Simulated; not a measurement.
# K4Br4, r2SCAN: a self-consistent calculation at fixed positions

Program: an electronic-structure code (development build), plane waves with its own PAW datasets. The cell is strained, with displaced atoms. It was generated, and needn't be a real material.

## Input

Lengths are in Å, energies in eV and positions fractional. Keys for the starting density, mixing and convergence are left out.

```yaml
crystal:
  lattice:
    - [-3.322764, 3.33895, 6.666935]
    - [3.375188, -3.408914, 6.728129]
    - [3.36647, 3.391426, -0.004385]
  atoms:
    - { symbol: K, position: [0.000379, 0.9997, 0.995973] }
    - { symbol: K, position: [0.005088, 0.503203, 0.486909] }
    - { symbol: K, position: [0.499088, 0.002214, 0.510176] }
    - { symbol: K, position: [0.497659, 0.508406, 0.002484] }
    - { symbol: Br, position: [0.250557, 0.24573, 0.005958] }
    - { symbol: Br, position: [0.249745, 0.755228, 0.489266] }
    - { symbol: Br, position: [0.757466, 0.250425, 0.491775] }
    - { symbol: Br, position: [0.75602, 0.75392, 0.010203] }
kpoints:
  mp_grid: { grid: [3, 3, 4], shift: [0.5, 0.5, 0.0] }
magnetization:
  spin_polarized: false
scf:
  occupations: { method: fermi_dirac, width: 0.0998 }
  lower_state_search: "off"
hamiltonian:
  pseudopotentials: { kind: paw }
  xc: r2scan
total_charge: 1
basis:
  ecutwfc: 500
```

## Result

- Free energy: -17357.5137 eV per cell, -2169.6892 eV per atom (its zero depends on the PAW datasets)
- Energy extrapolated to zero smearing: -17357.3461 eV per cell
- Valence electrons: 63
- k-points at the start of the run: 19
- Spin: not polarised

Electrons near each atom are the smooth valence density's integral over a sphere (radii in Å: K 1.40, Br 1.40). The spheres may overlap, only waves up to 11 Å⁻¹ are summed, and the values aren't ionic charges.

| Atom | Electrons |
|---|---|
| K 1 | 7.80 |
| K 2 | 7.80 |
| K 3 | 7.80 |
| K 4 | 7.79 |
| Br 5 | 6.00 |
| Br 6 | 6.01 |
| Br 7 | 6.00 |
| Br 8 | 6.01 |

Long-wave Fourier components of the smooth valence density, as its integral over the cell times exp(-iG·r), in electrons:

| h k l | d, Å | Re | Im |
|---|---|---|---|
| 0 1 0 | 7.800 | 0.54 | 0.48 |
| 1 0 0 | 7.706 | 0.53 | -0.45 |
| 1 1 0 | 6.697 | 0.01 | -0.09 |
| 0 0 1 | 4.778 | 0.04 | -1.19 |
| 1 -1 0 | 4.753 | -0.01 | 0.20 |
| 0 1 -1 | 4.088 | -0.11 | -0.86 |
| 1 0 1 | 4.070 | -0.02 | -0.55 |
| 0 1 1 | 4.062 | 0.31 | 1.45 |
| 1 2 0 | 4.061 | -0.54 | 0.28 |
| 1 0 -1 | 4.052 | -0.08 | 0.81 |
| 2 1 0 | 4.021 | -0.21 | 0.63 |
| 0 2 0 | 3.900 | 7.59 | -0.76 |
| 1 1 -1 | 3.893 | 7.60 | -0.20 |
| 1 1 1 | 3.887 | 7.64 | 0.00 |

This state isn't known to be the ground state.
